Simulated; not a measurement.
# Pt2Mg4F2, revPBE with spin-orbit coupling: a self-consistent calculation at fixed positions

Program: an electronic-structure code (development build), plane waves with its own PAW datasets. The cell is a known structure type with other elements put in, at an estimated volume. It was generated, and needn't be a real material.

## Input

Lengths are in Å, energies in eV and positions fractional. Keys for the starting density, mixing and convergence are left out.

```yaml
crystal:
  lattice:
    - [0.0, 4.400312, 0.0]
    - [4.400312, 0.0, 0.0]
    - [2.200156, 2.200156, -5.278062]
  atoms:
    - { symbol: Pt, position: [0.5, 0.5, 0.0] }
    - { symbol: Pt, position: [0.25, 0.75, 0.5] }
    - { symbol: Mg, position: [0.1595, 0.1595, 0.681] }
    - { symbol: Mg, position: [0.9095, 0.4095, 0.181] }
    - { symbol: Mg, position: [0.5905, 0.0905, 0.819] }
    - { symbol: Mg, position: [0.8405, 0.8405, 0.319] }
    - { symbol: F, position: [0.0, 0.0, 0.0] }
    - { symbol: F, position: [0.75, 0.25, 0.5] }
kpoints:
  mp_grid: { grid: [5, 5, 4], shift: [0.0, 0.0, 0.0] }
magnetization:
  noncollinear: true
  spin_orbit: true
scf:
  occupations: { method: gaussian, width: 0.0159 }
hamiltonian:
  pseudopotentials: { kind: paw_fr }
  xc: revpbe
basis:
  ecutwfc: 420
```

## Result

- Free energy: -34453.4553 eV per cell, -4306.6819 eV per atom (its zero depends on the PAW datasets)
- Energy extrapolated to zero smearing: -34453.4551 eV per cell
- Valence electrons: 90
- k-points at the start of the run: 33
- Spin: spinor wavefunctions, with every site's spin moment under 0.01 μB

Electrons near each atom are the smooth valence density's integral over a sphere (radii in Å: Pt 1.40, Mg 1.40, F 0.96). The spheres may overlap, only waves up to 11 Å⁻¹ are summed, and the values aren't ionic charges.

| Atom | Electrons |
|---|---|
| Pt 1 | 17.18 |
| Pt 2 | 17.18 |
| Mg 3 | 10.44 |
| Mg 4 | 10.44 |
| Mg 5 | 10.44 |
| Mg 6 | 10.44 |
| F 7 | 6.92 |
| F 8 | 6.92 |

Long-wave Fourier components of the smooth valence density, as its integral over the cell times exp(-iG·r), in electrons:

| h k l | d, Å | Re | Im |
|---|---|---|---|
| 0 1 0 | 4.062 | 0.95 | -0.95 |
| 0 1 1 | 4.062 | 0.95 | 0.95 |
| 1 0 0 | 4.062 | 0.95 | 0.95 |
| 1 0 1 | 4.062 | 0.95 | -0.95 |
| 0 1 2 | 2.748 | -18.2 | 18.2 |
| 0 1 -1 | 2.748 | -18.2 | -18.2 |
| 1 0 2 | 2.748 | -18.2 | -18.2 |
| 1 0 -1 | 2.748 | -18.2 | 18.2 |
| 1 1 0 | 2.680 | 18.3 | 0.00 |
| 1 1 2 | 2.680 | 18.3 | 0.00 |
| 1 -1 1 | 2.680 | 18.3 | 0.00 |
| 1 -1 -1 | 2.680 | 18.3 | 0.00 |
| 0 0 2 | 2.639 | 11.8 | 0.00 |
| 0 2 1 | 2.200 | 48.0 | 0.00 |

This state isn't known to be the ground state.
